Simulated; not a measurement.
# K2F6RhNa, r2SCAN: a self-consistent calculation at fixed positions

Program: an electronic-structure code (development build), plane waves with its own PAW datasets. The cell is disordered. It was generated, and needn't be a real material.

## Input

Lengths are in Å, energies in eV and positions fractional. Keys for the starting density, mixing and convergence are left out.

```yaml
crystal:
  lattice:
    - [5.021672, -0.362376, -0.478141]
    - [-0.200042, 5.558486, 1.122281]
    - [0.343603, -0.272044, 5.469221]
  atoms:
    - { symbol: K, position: [0.922092, 0.91137, 0.811242] }
    - { symbol: K, position: [0.039678, 0.555249, 0.370306] }
    - { symbol: F, position: [0.038048, 0.141354, 0.2286] }
    - { symbol: F, position: [0.403101, 0.818251, 0.719865] }
    - { symbol: F, position: [0.584673, 0.295978, 0.430437] }
    - { symbol: F, position: [0.604789, 0.474992, 0.642356] }
    - { symbol: F, position: [0.617755, 0.443248, 0.128274] }
    - { symbol: F, position: [0.851783, 0.354086, 0.793137] }
    - { symbol: Rh, position: [0.269901, 0.445429, 0.891391] }
    - { symbol: Na, position: [0.453987, 0.02162, 0.158964] }
kpoints:
  mp_grid: { grid: [4, 3, 4], shift: [0.5, 0.0, 0.5] }
magnetization:
  spin_polarized: false
scf:
  occupations: { method: fermi_dirac, width: 0.1096 }
  lower_state_search: "off"
hamiltonian:
  pseudopotentials: { kind: paw }
  xc: r2scan
basis:
  ecutwfc: 500
```

## Result

- Free energy: -15841.6545 eV per cell, -1584.1654 eV per atom (its zero depends on the PAW datasets)
- Energy extrapolated to zero smearing: -15841.5174 eV per cell
- Valence electrons: 86
- k-points at the start of the run: 24
- Spin: not polarised

Electrons near each atom are the smooth valence density's integral over a sphere (radii in Å: K 1.40, F 0.96, Rh 1.40, Na 1.40). The spheres may overlap, only waves up to 11 Å⁻¹ are summed, and the values aren't ionic charges.

| Atom | Electrons |
|---|---|
| K 1 | 7.85 |
| K 2 | 7.90 |
| F 3 | 6.67 |
| F 4 | 6.68 |
| F 5 | 6.67 |
| F 6 | 6.69 |
| F 7 | 6.69 |
| F 8 | 6.72 |
| Rh 9 | 15.88 |
| Na 10 | 8.22 |

Long-wave Fourier components of the smooth valence density, as its integral over the cell times exp(-iG·r), in electrons:

| h k l | d, Å | Re | Im |
|---|---|---|---|
| 0 1 0 | 5.572 | -18.1 | -13.8 |
| 0 0 1 | 5.427 | 9.15 | 7.81 |
| 1 0 0 | 5.018 | -6.80 | -3.21 |
| 0 1 1 | 4.202 | -7.93 | -12.0 |
| 1 -1 0 | 3.976 | -1.94 | -1.57 |
| 1 0 -1 | 3.704 | -0.69 | -8.82 |
| 1 0 1 | 3.665 | 1.49 | -8.98 |
| 0 1 -1 | 3.635 | 9.22 | 6.54 |
| 1 1 0 | 3.523 | 8.64 | 0.88 |
| 1 -1 -1 | 3.392 | 18.4 | 6.37 |
| 1 1 1 | 3.075 | -5.89 | 11.0 |
| 1 -1 1 | 3.050 | -4.09 | 13.7 |
| 1 1 -1 | 2.848 | -2.21 | -4.60 |
| 0 2 0 | 2.786 | 18.3 | 17.3 |

This state isn't known to be the ground state.
